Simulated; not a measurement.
# Cd2AlSi2, PBE: a self-consistent calculation at fixed positions

Program: an electronic-structure code (development build), plane waves with its own PAW datasets. The cell is a known structure type with other elements put in, at an estimated volume. It was generated, and needn't be a real material.

## Input

Lengths are in Å, energies in eV and positions fractional. Keys for the starting density, mixing and convergence are left out.

```yaml
crystal:
  lattice:
    - [3.508498, 0.0, 0.0]
    - [1.754249, -6.635786, 0.0]
    - [0.0, 0.0, -3.478679]
  atoms:
    - { symbol: Cd, position: [0.14491, 0.71018, 0.0] }
    - { symbol: Cd, position: [0.85509, 0.28982, 0.0] }
    - { symbol: Al, position: [0.5, 0.0, 0.5] }
    - { symbol: Si, position: [0.2937, 0.4126, 0.5] }
    - { symbol: Si, position: [0.7063, 0.5874, 0.5] }
kpoints:
  mp_grid: { grid: [5, 3, 5], shift: [0.0, 0.0, 0.0] }
magnetization:
  spin_polarized: false
scf:
  occupations: { method: fermi_dirac }
  lower_state_search: "off"
hamiltonian:
  pseudopotentials: { kind: paw }
  xc: pbe
basis:
  ecutwfc: 420
```

## Result

- Free energy: -18312.8601 eV per cell, -3662.5720 eV per atom (its zero depends on the PAW datasets)
- Energy extrapolated to zero smearing: -18312.8120 eV per cell
- Valence electrons: 51
- k-points at the start of the run: 24
- Spin: not polarised

Electrons near each atom are the smooth valence density's integral over a sphere (radii in Å: Cd 1.40, Al 1.40, Si 1.40). The spheres may overlap, only waves up to 11 Å⁻¹ are summed, and the values aren't ionic charges.

| Atom | Electrons |
|---|---|
| Cd 1 | 19.11 |
| Cd 2 | 19.11 |
| Al 3 | 1.87 |
| Si 4 | 4.23 |
| Si 5 | 4.23 |

Long-wave Fourier components of the smooth valence density, as its integral over the cell times exp(-iG·r), in electrons:

| h k l | d, Å | Re | Im |
|---|---|---|---|
| 0 1 0 | 6.636 | -12.2 | 0.00 |
| 0 0 1 | 3.479 | 25.4 | 0.00 |
| 1 0 0 | 3.392 | 16.2 | 0.00 |
| 1 1 0 | 3.392 | 16.2 | 0.00 |
| 0 2 0 | 3.318 | -23.1 | 0.00 |
| 0 1 1 | 3.081 | -5.21 | 0.00 |
| 0 1 -1 | 3.081 | -5.21 | 0.00 |
| 1 2 0 | 2.749 | -22.2 | 0.00 |
| 1 -1 0 | 2.749 | -22.2 | 0.00 |
| 1 0 1 | 2.429 | 14.3 | 0.00 |
| 1 0 -1 | 2.429 | 14.3 | 0.00 |
| 1 1 1 | 2.429 | 14.3 | 0.00 |
| 1 1 -1 | 2.429 | 14.3 | 0.00 |
| 0 2 1 | 2.401 | -20.2 | 0.00 |

This state isn't known to be the ground state.
